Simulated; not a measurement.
# Sb4Pd2Pr2, a composed functional: a self-consistent calculation at fixed positions

Program: an electronic-structure code (development build), plane waves with its own PAW datasets. The cell is a known structure type with other elements put in, at an estimated volume. It was generated, and needn't be a real material.

## Input

Lengths are in Å, energies in eV and positions fractional. Keys for the starting density, mixing and convergence are left out.

```yaml
crystal:
  lattice:
    - [4.385762, 0.0, 0.0]
    - [0.0, 4.385762, 0.0]
    - [0.0, 0.0, 10.353233]
  atoms:
    - { symbol: Sb, position: [0.25, 0.25, 0.6565] }
    - { symbol: Sb, position: [0.75, 0.75, 0.3435] }
    - { symbol: Pd, position: [0.75, 0.25, 0.0] }
    - { symbol: Pd, position: [0.25, 0.75, 0.0] }
    - { symbol: Pr, position: [0.25, 0.25, 0.2503] }
    - { symbol: Pr, position: [0.75, 0.75, 0.7497] }
    - { symbol: Sb, position: [0.75, 0.25, 0.5] }
    - { symbol: Sb, position: [0.25, 0.75, 0.5] }
kpoints:
  mp_grid: { grid: [4, 4, 2], shift: [0.5, 0.5, 0.0] }
magnetization:
  spin_polarized: false
scf:
  occupations: { method: fermi_dirac, width: 0.1301 }
  lower_state_search: "off"
hamiltonian:
  pseudopotentials: { kind: paw }
  xc: { exchange: slater, correlation: pbe }
basis:
  ecutwfc: 420
```

## Result

- Free energy: -52063.5964 eV per cell, -6507.9495 eV per atom (its zero depends on the PAW datasets)
- Energy extrapolated to zero smearing: -52062.8965 eV per cell
- Valence electrons: 122
- k-points at the start of the run: 6
- Spin: not polarised

Electrons near each atom are the smooth valence density's integral over a sphere (radii in Å: Sb 1.40, Pd 1.40, Pr 1.40). The spheres may overlap, only waves up to 11 Å⁻¹ are summed, and the values aren't ionic charges.

| Atom | Electrons |
|---|---|
| Sb 1 | 13.38 |
| Sb 2 | 13.38 |
| Pd 3 | 16.89 |
| Pd 4 | 16.89 |
| Pr 5 | 10.38 |
| Pr 6 | 10.38 |
| Sb 7 | 13.46 |
| Sb 8 | 13.46 |

Long-wave Fourier components of the smooth valence density, as its integral over the cell times exp(-iG·r), in electrons:

| h k l | d, Å | Re | Im |
|---|---|---|---|
| 0 0 1 | 10.353 | -9.47 | 0.00 |
| 0 0 2 | 5.177 | 27.1 | 0.00 |
| 0 1 1 | 4.038 | 2.52 | 0.00 |
| 0 1 -1 | 4.038 | -2.52 | 0.00 |
| 1 0 1 | 4.038 | 2.52 | 0.00 |
| 1 0 -1 | 4.038 | -2.52 | 0.00 |
| 0 0 3 | 3.451 | 25.6 | 0.00 |
| 0 1 2 | 3.346 | -17.5 | 0.00 |
| 0 1 -2 | 3.346 | 17.5 | 0.00 |
| 1 0 2 | 3.346 | -17.5 | 0.00 |
| 1 0 -2 | 3.346 | 17.5 | 0.00 |
| 1 1 0 | 3.101 | 12.1 | 0.00 |
| 1 -1 0 | 3.101 | -12.1 | 0.00 |
| 1 1 1 | 2.971 | 15.2 | 0.00 |

This state isn't known to be the ground state.
